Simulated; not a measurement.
# La2Fe2As2O2, r2SCAN +U: a self-consistent calculation at fixed positions

Program: an electronic-structure code (development build), plane waves with its own PAW datasets. The cell is strained, with displaced atoms. It was generated, and needn't be a real material.

## Input

Lengths are in Å, energies in eV and positions fractional. Keys for the starting density, mixing and convergence are left out.

```yaml
crystal:
  lattice:
    - [3.933907, -0.027392, -0.007456]
    - [-0.027392, 3.908882, -0.003884]
    - [-0.016151, -0.008413, 8.553715]
  atoms:
    - { symbol: La, position: [0.254125, 0.232503, 0.13508], spin: 0.0 }
    - { symbol: La, position: [0.739139, 0.743422, 0.86178], spin: 0.0 }
    - { symbol: Fe, position: [0.74059, 0.249997, 0.498457], spin: 4.0 }
    - { symbol: Fe, position: [0.26139, 0.745084, 0.50421], spin: -4.0 }
    - { symbol: As, position: [0.250543, 0.255477, 0.649142], spin: 0.0 }
    - { symbol: As, position: [0.754427, 0.75099, 0.348429], spin: 0.0 }
    - { symbol: O, position: [0.756774, 0.25067, 0.00772], spin: 0.0 }
    - { symbol: O, position: [0.248904, 0.739833, 0.003971], spin: 0.0 }
kpoints:
  mp_grid: { grid: [5, 5, 2], shift: [0.5, 0.0, 0.0] }
magnetization:
  spin_polarized: true
scf:
  occupations: { method: fermi_dirac }
hamiltonian:
  pseudopotentials: { kind: paw }
  xc: r2scan
  hubbard:
    projectors: all-electron-ortho-atomic
    sites: [{ species: Fe, l: d, u: 5.66, j: 0.75 }]
basis:
  ecutwfc: 500
```

## Result

- Free energy: -32372.7271 eV per cell, -4046.5909 eV per atom (its zero depends on the PAW datasets)
- Energy extrapolated to zero smearing: -32372.7000 eV per cell
- Valence electrons: 96
- k-points at the start of the run: 26
- Spin: collinear
- Total spin moment of the cell: about 0.0 μB

Electrons near each atom are the smooth valence density's integral over a sphere (radii in Å: La 1.40, Fe 1.40, As 1.40, O 0.95). The spheres may overlap, only waves up to 11 Å⁻¹ are summed, and the values aren't ionic charges. The spin moments are the program's own, from other spheres that don't overlap.

| Atom | Electrons | Spin moment, μB |
|---|---|---|
| La 1 | 8.48 | 0.00 |
| La 2 | 8.37 | 0.00 |
| Fe 3 | 15.93 | 2.73 |
| Fe 4 | 15.93 | -2.72 |
| As 5 | 14.61 | 0.01 |
| As 6 | 14.55 | -0.02 |
| O 7 | 5.83 | -0.01 |
| O 8 | 5.83 | 0.00 |

Long-wave Fourier components of the smooth valence density, as its integral over the cell times exp(-iG·r), in electrons:

| h k l | d, Å | Re | Im |
|---|---|---|---|
| 0 0 1 | 8.554 | -23.0 | -0.20 |
| 0 0 2 | 4.277 | 27.8 | -1.42 |
| 1 0 0 | 3.934 | -1.72 | -0.04 |
| 0 1 0 | 3.909 | -0.66 | 0.00 |
| 1 0 -1 | 3.579 | -9.49 | 0.50 |
| 1 0 1 | 3.569 | 12.3 | -0.47 |
| 0 1 -1 | 3.558 | -9.28 | 1.03 |
| 0 1 1 | 3.552 | 10.1 | -0.90 |
| 1 0 -2 | 2.901 | 25.7 | -0.56 |
| 1 0 2 | 2.890 | -28.2 | -0.27 |
| 0 1 -2 | 2.888 | 25.1 | -0.29 |
| 0 1 2 | 2.882 | -26.0 | -0.59 |
| 0 0 3 | 2.851 | -1.00 | -0.17 |
| 1 -1 0 | 2.792 | -4.25 | 0.60 |

This state isn't known to be the ground state.
